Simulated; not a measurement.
# SeLa, PBE: a self-consistent calculation at fixed positions

Program: an electronic-structure code (development build), plane waves with its own PAW datasets. The cell matches entry 1537354 of the Crystallography Open Database, at 0.995 times its volume per atom.

## Input

Lengths are in Å, energies in eV and positions fractional. Keys for the starting density, mixing and convergence are left out.

```yaml
crystal:
  lattice:
    - [0.0, 3.018669, 3.018669]
    - [3.018669, 0.0, 3.018669]
    - [3.018669, 3.018669, 0.0]
  atoms:
    - { symbol: Se, position: [0.5, 0.5, 0.5] }
    - { symbol: La, position: [0.0, 0.0, 0.0] }
kpoints:
  mp_grid: { grid: [5, 5, 5], shift: [0.0, 0.0, 0.0] }
magnetization:
  spin_polarized: false
scf:
  occupations: { method: fermi_dirac }
  lower_state_search: "off"
hamiltonian:
  pseudopotentials: { kind: paw }
  xc: pbe
basis:
  ecutwfc: 420
```

## Result

- Free energy: -11723.1785 eV per cell, -5861.5893 eV per atom (its zero depends on the PAW datasets)
- Energy extrapolated to zero smearing: -11723.1586 eV per cell
- Valence electrons: 27
- k-points at the start of the run: 10
- Spin: not polarised

Electrons near each atom are the smooth valence density's integral over a sphere (radii in Å: Se 1.40, La 1.40). The spheres may overlap, only waves up to 11 Å⁻¹ are summed, and the values aren't ionic charges.

| Atom | Electrons |
|---|---|
| Se 1 | 15.19 |
| La 2 | 8.24 |

Long-wave Fourier components of the smooth valence density, as its integral over the cell times exp(-iG·r), in electrons:

| h k l | d, Å | Re | Im |
|---|---|---|---|
| 0 1 0 | 3.486 | -6.91 | 0.00 |
| 1 0 0 | 3.486 | -6.91 | 0.00 |
| 0 0 1 | 3.486 | -6.91 | 0.00 |
| 1 1 1 | 3.486 | -6.91 | 0.00 |
| 0 1 1 | 3.019 | 15.0 | 0.00 |
| 1 0 1 | 3.019 | 15.0 | 0.00 |
| 1 1 0 | 3.019 | 15.0 | 0.00 |
| 0 1 -1 | 2.135 | 10.1 | 0.00 |
| 1 0 -1 | 2.135 | 10.1 | 0.00 |
| 1 1 2 | 2.135 | 10.1 | 0.00 |
| 1 2 1 | 2.135 | 10.1 | 0.00 |
| 1 -1 0 | 2.135 | 10.1 | 0.00 |
| 2 1 1 | 2.135 | 10.1 | 0.00 |
| 0 2 1 | 1.820 | -6.06 | 0.00 |

This state isn't known to be the ground state.
